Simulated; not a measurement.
# Ti10Ru2As4, revPBE: a self-consistent calculation at fixed positions

Program: an electronic-structure code (development build), plane waves with its own PAW datasets. The cell is a known structure type with other elements put in, at an estimated volume. It was generated, and needn't be a real material.

## Input

Lengths are in Å, energies in eV and positions fractional. Keys for the starting density, mixing and convergence are left out.

```yaml
crystal:
  lattice:
    - [0.0, 0.0, 5.099956]
    - [5.031816, -5.031816, 2.549978]
    - [5.031816, 5.031816, -2.549978]
  atoms:
    - { symbol: Ti, position: [0.2105, 0.8587, 0.2797] }
    - { symbol: Ti, position: [0.0692, 0.7203, 0.8587] }
    - { symbol: Ti, position: [0.7895, 0.1413, 0.7203] }
    - { symbol: Ti, position: [0.9308, 0.2797, 0.1413] }
    - { symbol: Ti, position: [0.2895, 0.2797, 0.8587] }
    - { symbol: Ti, position: [0.4308, 0.8587, 0.7203] }
    - { symbol: Ti, position: [0.7105, 0.7203, 0.1413] }
    - { symbol: Ti, position: [0.5692, 0.1413, 0.2797] }
    - { symbol: Ti, position: [0.75, 0.5, 0.5] }
    - { symbol: Ti, position: [0.25, 0.5, 0.5] }
    - { symbol: Ru, position: [0.25, 0.0, 0.0] }
    - { symbol: Ru, position: [0.75, 0.0, 0.0] }
    - { symbol: As, position: [0.6635, 0.5, 0.827] }
    - { symbol: As, position: [0.1635, 0.173, 0.5] }
    - { symbol: As, position: [0.3365, 0.5, 0.173] }
    - { symbol: As, position: [0.8365, 0.827, 0.5] }
kpoints:
  mp_grid: { grid: [4, 3, 3], shift: [0.5, 0.0, 0.0] }
magnetization:
  spin_polarized: false
scf:
  occupations: { method: fermi_dirac, width: 0.01 }
  lower_state_search: "off"
hamiltonian:
  pseudopotentials: { kind: paw }
  xc: revpbe
basis:
  ecutwfc: 420
```

## Result

- Free energy: -56246.6176 eV per cell, -3515.4136 eV per atom (its zero depends on the PAW datasets)
- Energy extrapolated to zero smearing: -56246.6138 eV per cell
- Valence electrons: 212
- k-points at the start of the run: 12
- Spin: not polarised

Electrons near each atom are the smooth valence density's integral over a sphere (radii in Å: Ti 1.40, Ru 1.40, As 1.40). The spheres may overlap, only waves up to 11 Å⁻¹ are summed, and the values aren't ionic charges.

| Atom | Electrons |
|---|---|
| Ti 1 | 11.00 |
| Ti 2 | 11.00 |
| Ti 3 | 11.00 |
| Ti 4 | 11.00 |
| Ti 5 | 11.00 |
| Ti 6 | 11.00 |
| Ti 7 | 11.00 |
| Ti 8 | 11.00 |
| Ti 9 | 11.09 |
| Ti 10 | 11.09 |
| Ru 11 | 15.72 |
| Ru 12 | 15.72 |
| As 13 | 14.30 |
| As 14 | 14.30 |
| As 15 | 14.30 |
| As 16 | 14.30 |

Long-wave Fourier components of the smooth valence density, as its integral over the cell times exp(-iG·r), in electrons:

| h k l | d, Å | Re | Im |
|---|---|---|---|
| 0 0 1 | 7.116 | 12.0 | 0.00 |
| 0 1 0 | 7.116 | 12.0 | 0.00 |
| 0 1 1 | 5.032 | 13.5 | 0.00 |
| 0 1 -1 | 5.032 | 13.5 | 0.00 |
| 0 0 2 | 3.558 | 10.8 | 0.00 |
| 0 2 0 | 3.558 | 10.8 | 0.00 |
| 1 0 1 | 3.374 | -15.6 | 0.00 |
| 1 0 -2 | 3.374 | 15.6 | 0.00 |
| 1 1 1 | 3.374 | 15.6 | 0.00 |
| 1 1 -2 | 3.374 | -15.6 | 0.00 |
| 1 2 0 | 3.374 | -15.6 | 0.00 |
| 1 2 -1 | 3.374 | 15.6 | 0.00 |
| 1 -1 0 | 3.374 | 15.6 | 0.00 |
| 1 -1 -1 | 3.374 | -15.6 | 0.00 |

This state isn't known to be the ground state.
